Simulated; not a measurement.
# Pr6In2N2, PBE: a self-consistent calculation at fixed positions

Program: an electronic-structure code (development build), plane waves with its own PAW datasets. The cell is strained, with displaced atoms. It was generated, and needn't be a real material.

## Input

Lengths are in Å, energies in eV and positions fractional. Keys for the starting density, mixing and convergence are left out.

```yaml
crystal:
  lattice:
    - [4.935268, -0.060329, -5.051471]
    - [-0.007366, 4.90472, 0.052963]
    - [4.923301, 0.045597, 5.039504]
  atoms:
    - { symbol: Pr, position: [0.265607, 0.479169, 0.245939] }
    - { symbol: Pr, position: [0.777087, 0.458926, 0.757661] }
    - { symbol: Pr, position: [0.265678, 0.501099, 0.744564] }
    - { symbol: Pr, position: [0.773722, 0.471619, 0.253451] }
    - { symbol: Pr, position: [0.018493, 0.985891, 0.502809] }
    - { symbol: Pr, position: [0.500203, 0.994767, 0.000511] }
    - { symbol: In, position: [0.010198, 0.008522, 0.001194] }
    - { symbol: In, position: [0.502039, 0.004888, 0.503246] }
    - { symbol: "N", position: [0.000781, 0.513876, 0.482256] }
    - { symbol: "N", position: [0.499222, 0.50279, 0.995827] }
kpoints:
  mp_grid: { grid: [3, 4, 3], shift: [0.5, 0.0, 0.0] }
magnetization:
  spin_polarized: false
scf:
  occupations: { method: fermi_dirac }
  lower_state_search: "off"
hamiltonian:
  pseudopotentials: { kind: paw }
  xc: pbe
basis:
  ecutwfc: 420
```

## Result

- Free energy: -53576.5732 eV per cell, -5357.6573 eV per atom (its zero depends on the PAW datasets)
- Energy extrapolated to zero smearing: -53575.4920 eV per cell
- Valence electrons: 114
- k-points at the start of the run: 19
- Spin: not polarised

Electrons near each atom are the smooth valence density's integral over a sphere (radii in Å: Pr 1.40, In 1.40, N 1.02). The spheres may overlap, only waves up to 11 Å⁻¹ are summed, and the values aren't ionic charges.

| Atom | Electrons |
|---|---|
| Pr 1 | 10.50 |
| Pr 2 | 10.47 |
| Pr 3 | 10.52 |
| Pr 4 | 10.55 |
| Pr 5 | 10.54 |
| Pr 6 | 10.52 |
| In 7 | 11.52 |
| In 8 | 11.50 |
| N 9 | 4.86 |
| N 10 | 4.81 |

Long-wave Fourier components of the smooth valence density, as its integral over the cell times exp(-iG·r), in electrons:

| h k l | d, Å | Re | Im |
|---|---|---|---|
| 1 0 0 | 7.059 | 1.24 | -2.09 |
| 0 0 1 | 7.043 | 0.23 | -0.10 |
| 1 0 -1 | 5.045 | -6.35 | 1.13 |
| 1 0 1 | 4.929 | -6.11 | 0.06 |
| 0 1 0 | 4.904 | -5.76 | -4.43 |
| 1 -1 0 | 4.060 | -3.49 | -0.95 |
| 0 1 1 | 4.049 | -0.61 | -0.37 |
| 0 1 -1 | 4.001 | 0.30 | -1.70 |
| 1 1 0 | 3.996 | 1.46 | -0.84 |
| 1 -1 -1 | 3.554 | 11.8 | 3.03 |
| 2 0 0 | 3.530 | 12.1 | 4.05 |
| 0 0 2 | 3.522 | 11.3 | 0.44 |
| 1 -1 1 | 3.482 | 10.9 | 0.76 |
| 1 1 -1 | 3.479 | 11.2 | -3.76 |

This state isn't known to be the ground state.
